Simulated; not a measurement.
# Be2Se2Mg6Ir2, PBEsol: a self-consistent calculation at fixed positions

Program: an electronic-structure code (development build), plane waves with its own PAW datasets. The cell is a stack of two films. It was generated, and needn't be a real material.

## Input

Lengths are in Å, energies in eV and positions fractional. Keys for the starting density, mixing and convergence are left out.

```yaml
crystal:
  lattice:
    - [4.217216, -0.044017, -0.097508]
    - [2.146728, -3.496673, -0.011682]
    - [-0.37712, -0.165561, 15.563711]
  atoms:
    - { symbol: Be, position: [0.42322, 0.380022, 0.05002] }
    - { symbol: Be, position: [0.73423, 0.765384, 0.198752] }
    - { symbol: Se, position: [0.745464, 0.740583, 0.088151] }
    - { symbol: Se, position: [0.093632, 0.048628, 0.239736] }
    - { symbol: Mg, position: [0.222247, 0.219821, 0.582202] }
    - { symbol: Mg, position: [0.579117, 0.556292, 0.901499] }
    - { symbol: Mg, position: [0.227729, 0.243072, 0.804802] }
    - { symbol: Mg, position: [0.597576, 0.531446, 0.475347] }
    - { symbol: Mg, position: [0.886202, 0.921179, 0.362062] }
    - { symbol: Mg, position: [0.899887, 0.873923, 0.689173] }
    - { symbol: Ir, position: [0.257146, 0.234971, 0.370791] }
    - { symbol: Ir, position: [0.549357, 0.575337, 0.694123] }
kpoints:
  mp_grid: { grid: [5, 5, 2], shift: [0.0, 0.5, 0.0] }
magnetization:
  spin_polarized: false
scf:
  occupations: { method: fermi_dirac }
  lower_state_search: "off"
hamiltonian:
  pseudopotentials: { kind: paw }
  xc: pbesol
basis:
  ecutwfc: 420
```

## Result

- Free energy: -46096.1743 eV per cell, -3841.3479 eV per atom (its zero depends on the PAW datasets)
- Energy extrapolated to zero smearing: -46096.1302 eV per cell
- Valence electrons: 130
- k-points at the start of the run: 26
- Spin: not polarised

Electrons near each atom are the smooth valence density's integral over a sphere (radii in Å: Be 1.31, Se 1.40, Mg 1.40, Ir 1.40). The spheres may overlap, only waves up to 11 Å⁻¹ are summed, and the values aren't ionic charges.

| Atom | Electrons |
|---|---|
| Be 1 | 1.50 |
| Be 2 | 2.79 |
| Se 3 | 15.36 |
| Se 4 | 15.29 |
| Mg 5 | 8.98 |
| Mg 6 | 8.86 |
| Mg 7 | 8.99 |
| Mg 8 | 8.99 |
| Mg 9 | 9.95 |
| Mg 10 | 9.75 |
| Ir 11 | 16.23 |
| Ir 12 | 16.08 |

Long-wave Fourier components of the smooth valence density, as its integral over the cell times exp(-iG·r), in electrons:

| h k l | d, Å | Re | Im |
|---|---|---|---|
| 0 0 1 | 15.548 | -17.4 | -2.90 |
| 0 0 2 | 7.774 | -19.7 | 0.60 |
| 0 0 3 | 5.183 | 16.5 | -16.2 |
| 0 0 4 | 3.887 | -14.3 | 4.53 |
| 1 1 0 | 3.638 | -8.95 | -19.2 |
| 1 0 0 | 3.567 | -1.32 | 0.18 |
| 1 1 -1 | 3.566 | -5.30 | -8.51 |
| 1 1 1 | 3.519 | -3.04 | 3.66 |
| 1 0 -1 | 3.517 | 0.11 | 33.3 |
| 0 1 0 | 3.473 | 0.37 | 0.58 |
| 1 0 1 | 3.438 | -4.39 | -5.21 |
| 0 1 1 | 3.406 | -5.91 | -7.28 |
| 0 1 -1 | 3.374 | -0.88 | 38.4 |
| 1 1 -2 | 3.333 | -7.15 | -1.63 |

This state isn't known to be the ground state.
